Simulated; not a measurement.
# SmO6Ba2Re, PBE: a self-consistent calculation at fixed positions

Program: an electronic-structure code (development build), plane waves with its own PAW datasets. The cell is strained, with displaced atoms. It was generated, and needn't be a real material.

## Input

Lengths are in Å, energies in eV and positions fractional. Keys for the starting density, mixing and convergence are left out.

```yaml
crystal:
  lattice:
    - [-0.101878, 4.137264, 4.156387]
    - [4.418984, -0.171567, 4.226077]
    - [4.28843, 4.076399, -0.041013]
  atoms:
    - { symbol: Sm, position: [0.496368, 0.483758, 0.50589] }
    - { symbol: O, position: [0.751789, 0.243647, 0.248768] }
    - { symbol: O, position: [0.24317, 0.764162, 0.240882] }
    - { symbol: O, position: [0.247969, 0.753516, 0.743837] }
    - { symbol: O, position: [0.716404, 0.302334, 0.760292] }
    - { symbol: O, position: [0.251174, 0.241812, 0.756385] }
    - { symbol: O, position: [0.750221, 0.765888, 0.258024] }
    - { symbol: Ba, position: [0.270133, 0.224576, 0.257788] }
    - { symbol: Ba, position: [0.771179, 0.753842, 0.748532] }
    - { symbol: Re, position: [0.984189, 0.005931, 0.01128] }
kpoints:
  mp_grid: { grid: [4, 4, 4], shift: [0.5, 0.0, 0.5] }
magnetization:
  spin_polarized: false
scf:
  occupations: { method: fermi_dirac }
  lower_state_search: "off"
hamiltonian:
  pseudopotentials: { kind: paw }
  xc: pbe
basis:
  ecutwfc: 420
```

## Result

- Free energy: -34420.9646 eV per cell, -3442.0965 eV per atom (its zero depends on the PAW datasets)
- Energy extrapolated to zero smearing: -34420.6302 eV per cell
- Valence electrons: 87
- k-points at the start of the run: 32
- Spin: not polarised

Electrons near each atom are the smooth valence density's integral over a sphere (radii in Å: Sm 1.40, O 0.95, Ba 1.40, Re 1.40). The spheres may overlap, only waves up to 11 Å⁻¹ are summed, and the values aren't ionic charges.

| Atom | Electrons |
|---|---|
| Sm 1 | 14.34 |
| O 2 | 5.65 |
| O 3 | 5.65 |
| O 4 | 5.59 |
| O 5 | 5.68 |
| O 6 | 5.68 |
| O 7 | 5.65 |
| Ba 8 | 7.36 |
| Ba 9 | 7.35 |
| Re 10 | 13.58 |

Long-wave Fourier components of the smooth valence density, as its integral over the cell times exp(-iG·r), in electrons:

| h k l | d, Å | Re | Im |
|---|---|---|---|
| 0 1 0 | 5.069 | 0.40 | -1.32 |
| 1 0 0 | 4.957 | -1.58 | 0.69 |
| 0 0 1 | 4.871 | -0.69 | -0.31 |
| 1 1 1 | 4.804 | 0.43 | -1.21 |
| 0 1 1 | 4.400 | 21.0 | -4.29 |
| 1 1 0 | 4.211 | 21.4 | 2.29 |
| 1 0 1 | 4.187 | 21.6 | 0.23 |
| 1 -1 0 | 3.118 | 15.9 | -3.76 |
| 1 2 1 | 3.050 | 14.2 | -0.88 |
| 1 0 -1 | 3.034 | 14.4 | 2.14 |
| 0 1 -1 | 3.009 | 14.7 | 3.61 |
| 1 1 2 | 2.954 | 14.1 | -1.62 |
| 2 1 1 | 2.931 | 13.8 | 0.92 |
| 0 2 1 | 2.682 | -2.71 | -1.58 |

This state isn't known to be the ground state.
